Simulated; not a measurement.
# SrNi2P2O8, a composed functional: a self-consistent calculation at fixed positions

Program: an electronic-structure code (development build), plane waves with its own PAW datasets. The cell is a known structure type with other elements put in, then strained and with its atoms displaced. It was generated, and needn't be a real material.

## Input

Lengths are in Å, energies in eV and positions fractional. Keys for the starting density, mixing and convergence are left out.

```yaml
crystal:
  lattice:
    - [2.4343, 4.235758, -0.075519]
    - [-2.393528, 4.212218, -0.080497]
    - [-2.399082, 1.250802, 7.783787]
  atoms:
    - { symbol: Sr, position: [0.50855, 0.977567, 0.501732] }
    - { symbol: Ni, position: [0.337191, 0.357519, 0.990047] }
    - { symbol: Ni, position: [0.689166, 0.648992, 0.995673] }
    - { symbol: P, position: [0.062753, 0.827694, 0.213019] }
    - { symbol: P, position: [0.920679, 0.155558, 0.781896] }
    - { symbol: O, position: [0.145741, 0.729547, 0.421166] }
    - { symbol: O, position: [0.876561, 0.281722, 0.596416] }
    - { symbol: O, position: [0.042721, 0.208923, 0.160373] }
    - { symbol: O, position: [0.763103, 0.886261, 0.166012] }
    - { symbol: O, position: [0.354678, 0.576795, 0.164739] }
    - { symbol: O, position: [0.955912, 0.77618, 0.851353] }
    - { symbol: O, position: [0.287379, 0.021743, 0.845432] }
    - { symbol: O, position: [0.648435, 0.389305, 0.847211] }
kpoints:
  mp_grid: { grid: [4, 5, 3], shift: [0.5, 0.0, 0.0] }
magnetization:
  spin_polarized: false
scf:
  occupations: { method: fermi_dirac }
  lower_state_search: "off"
hamiltonian:
  pseudopotentials: { kind: paw }
  xc: { exchange: { b88: 0.8, pbe: 0.2 }, correlation: pbe }
basis:
  ecutwfc: 420
```

## Result

- Free energy: -21311.9623 eV per cell, -1639.3817 eV per atom (its zero depends on the PAW datasets)
- Energy extrapolated to zero smearing: -21311.7852 eV per cell
- Valence electrons: 104
- k-points at the start of the run: 30
- Spin: not polarised

Electrons near each atom are the smooth valence density's integral over a sphere (radii in Å: Sr 1.40, Ni 1.38, P 1.39, O 0.95). The spheres may overlap, only waves up to 11 Å⁻¹ are summed, and the values aren't ionic charges.

| Atom | Electrons |
|---|---|
| Sr 1 | 7.87 |
| Ni 2 | 17.67 |
| Ni 3 | 17.84 |
| P 4 | 9.91 |
| P 5 | 9.78 |
| O 6 | 5.77 |
| O 7 | 5.95 |
| O 8 | 5.71 |
| O 9 | 6.09 |
| O 10 | 5.95 |
| O 11 | 5.79 |
| O 12 | 5.86 |
| O 13 | 5.99 |

Long-wave Fourier components of the smooth valence density, as its integral over the cell times exp(-iG·r), in electrons:

| h k l | d, Å | Re | Im |
|---|---|---|---|
| 0 0 1 | 7.808 | 36.4 | 1.45 |
| 1 1 0 | 4.182 | -4.22 | 0.83 |
| 1 0 0 | 4.130 | -5.11 | 1.35 |
| 0 1 1 | 4.094 | -11.0 | 0.55 |
| 1 0 -1 | 3.982 | -4.27 | 3.19 |
| 0 1 0 | 3.957 | -8.92 | 3.27 |
| 1 1 1 | 3.925 | -1.30 | 2.65 |
| 0 0 2 | 3.904 | 23.7 | 2.78 |
| 1 1 -1 | 3.486 | -17.0 | 2.06 |
| 1 0 1 | 3.391 | -16.1 | 0.05 |
| 0 1 2 | 3.366 | -22.3 | 1.28 |
| 1 0 -2 | 3.157 | -23.4 | 3.45 |
| 0 1 -1 | 3.148 | -26.6 | 0.13 |
| 1 1 2 | 3.080 | -22.8 | 1.16 |

This state isn't known to be the ground state.
